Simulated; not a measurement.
# Hg6Sc2, a composed functional: a self-consistent calculation at fixed positions

Program: an electronic-structure code (development build), plane waves with its own PAW datasets. The cell is strained, with displaced atoms. It was generated, and needn't be a real material.

## Input

Lengths are in Å, energies in eV and positions fractional. Keys for the starting density, mixing and convergence are left out.

```yaml
crystal:
  lattice:
    - [6.337579, 0.014127, 0.018829]
    - [-3.156555, 5.458283, -0.029262]
    - [0.014078, -0.017135, 4.735035]
  atoms:
    - { symbol: Hg, position: [0.810894, 0.649254, 0.237612] }
    - { symbol: Hg, position: [0.18354, 0.876887, 0.781086] }
    - { symbol: Hg, position: [0.316356, 0.136203, 0.27405] }
    - { symbol: Hg, position: [0.151121, 0.325851, 0.778603] }
    - { symbol: Hg, position: [0.824716, 0.193593, 0.247326] }
    - { symbol: Hg, position: [0.65892, 0.841331, 0.760495] }
    - { symbol: Sc, position: [0.313093, 0.630853, 0.214506] }
    - { symbol: Sc, position: [0.64175, 0.331365, 0.73426] }
kpoints:
  mp_grid: { grid: [4, 4, 4], shift: [0.0, 0.5, 0.0] }
magnetization:
  spin_polarized: false
scf:
  occupations: { method: fermi_dirac }
  lower_state_search: "off"
hamiltonian:
  pseudopotentials: { kind: paw }
  xc:
    exchange: { pbe: { weight: 1.0, kappa: 0.73, mu: 0.1449 } }
    correlation: { pbe: { weight: 1.0, beta: 0.0467 } }
basis:
  ecutwfc: 420
```

## Result

- Free energy: -86454.8596 eV per cell, -10806.8575 eV per atom (its zero depends on the PAW datasets)
- Energy extrapolated to zero smearing: -86454.7991 eV per cell
- Valence electrons: 142
- k-points at the start of the run: 32
- Spin: not polarised

Electrons near each atom are the smooth valence density's integral over a sphere (radii in Å: Hg 1.40, Sc 1.40). The spheres may overlap, only waves up to 11 Å⁻¹ are summed, and the values aren't ionic charges.

| Atom | Electrons |
|---|---|
| Hg 1 | 18.69 |
| Hg 2 | 18.73 |
| Hg 3 | 18.75 |
| Hg 4 | 18.73 |
| Hg 5 | 18.71 |
| Hg 6 | 18.66 |
| Sc 7 | 9.52 |
| Sc 8 | 9.52 |

Long-wave Fourier components of the smooth valence density, as its integral over the cell times exp(-iG·r), in electrons:

| h k l | d, Å | Re | Im |
|---|---|---|---|
| 1 0 0 | 5.493 | 5.72 | -0.98 |
| 1 -1 0 | 5.472 | 6.53 | -2.84 |
| 0 1 0 | 5.465 | 10.2 | -5.31 |
| 0 0 1 | 4.735 | 7.29 | -0.19 |
| 1 -1 1 | 3.596 | -14.0 | 7.68 |
| 0 1 -1 | 3.592 | 8.97 | -2.21 |
| 1 0 1 | 3.589 | 16.5 | -4.44 |
| 1 0 -1 | 3.584 | -9.85 | -0.94 |
| 0 1 1 | 3.566 | -11.8 | 11.3 |
| 1 -1 -1 | 3.565 | 13.3 | 0.09 |
| 2 -1 0 | 3.169 | -13.0 | -0.25 |
| 1 1 0 | 3.165 | -13.4 | -11.8 |
| 1 -2 0 | 3.152 | -11.7 | -12.4 |
| 2 0 0 | 2.747 | -44.3 | -5.67 |

This state isn't known to be the ground state.
